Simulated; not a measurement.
# Si2Dy, a composed functional: a self-consistent calculation at fixed positions

Program: an electronic-structure code (development build), plane waves with its own PAW datasets. The cell matches entry 1529989 of the Crystallography Open Database, at 1.010 times its volume per atom.

## Input

Lengths are in Å, energies in eV and positions fractional. Keys for the starting density, mixing and convergence are left out.

```yaml
crystal:
  lattice:
    - [3.84252338, 0.0, 0.0]
    - [-1.92126169, 3.32772557, 0.0]
    - [0.0, 0.0, 4.12343893]
  atoms:
    - { symbol: Si, position: [0.3333, 0.6667, 0.5] }
    - { symbol: Si, position: [0.6666, 0.3333, 0.5] }
    - { symbol: Dy, position: [0.0, 0.0, 0.0] }
kpoints:
  mp_grid: { grid: [5, 5, 5], shift: [0.0, 0.0, 0.0] }
magnetization:
  spin_polarized: false
scf:
  occupations: { method: fermi_dirac, width: 0.0695 }
  lower_state_search: "off"
hamiltonian:
  pseudopotentials: { kind: paw }
  xc: { exchange: rpw86, correlation: pbe }
basis:
  ecutwfc: 420
```

## Result

- Free energy: -11963.7688 eV per cell, -3987.9229 eV per atom (its zero depends on the PAW datasets)
- Energy extrapolated to zero smearing: -11963.6089 eV per cell
- Valence electrons: 28
- k-points at the start of the run: 27
- Spin: not polarised

Electrons near each atom are the smooth valence density's integral over a sphere (radii in Å: Si 1.40, Dy 1.40). The spheres may overlap, only waves up to 11 Å⁻¹ are summed, and the values aren't ionic charges.

| Atom | Electrons |
|---|---|
| Si 1 | 3.94 |
| Si 2 | 3.94 |
| Dy 3 | 18.04 |

Long-wave Fourier components of the smooth valence density, as the integral over the cell of the density times exp(-iG·r), in electrons:

| h k l | d, Å | Re | Im |
|---|---|---|---|
| 0 0 1 | 4.123 | 11.1 | 0.00 |
| 0 1 0 | 3.328 | 12.1 | 0.00 |
| 1 0 0 | 3.328 | 12.1 | 0.00 |
| 1 -1 0 | 3.328 | 12.1 | 0.00 |
| 0 1 1 | 2.590 | 11.9 | 0.00 |
| 0 1 -1 | 2.590 | 11.9 | 0.00 |
| 1 0 1 | 2.590 | 11.9 | 0.00 |
| 1 0 -1 | 2.590 | 11.9 | 0.00 |
| 1 -1 1 | 2.590 | 11.9 | 0.00 |
| 1 -1 -1 | 2.590 | 11.9 | 0.00 |
| 0 0 2 | 2.062 | 9.11 | 0.00 |
| 1 1 0 | 1.921 | 8.11 | 0.00 |
| 1 -2 0 | 1.921 | 8.11 | 0.00 |
| 2 -1 0 | 1.921 | 8.11 | 0.00 |

This state isn't known to be the ground state. Spin polarisation was switched off, and a magnetic state may lie much lower.
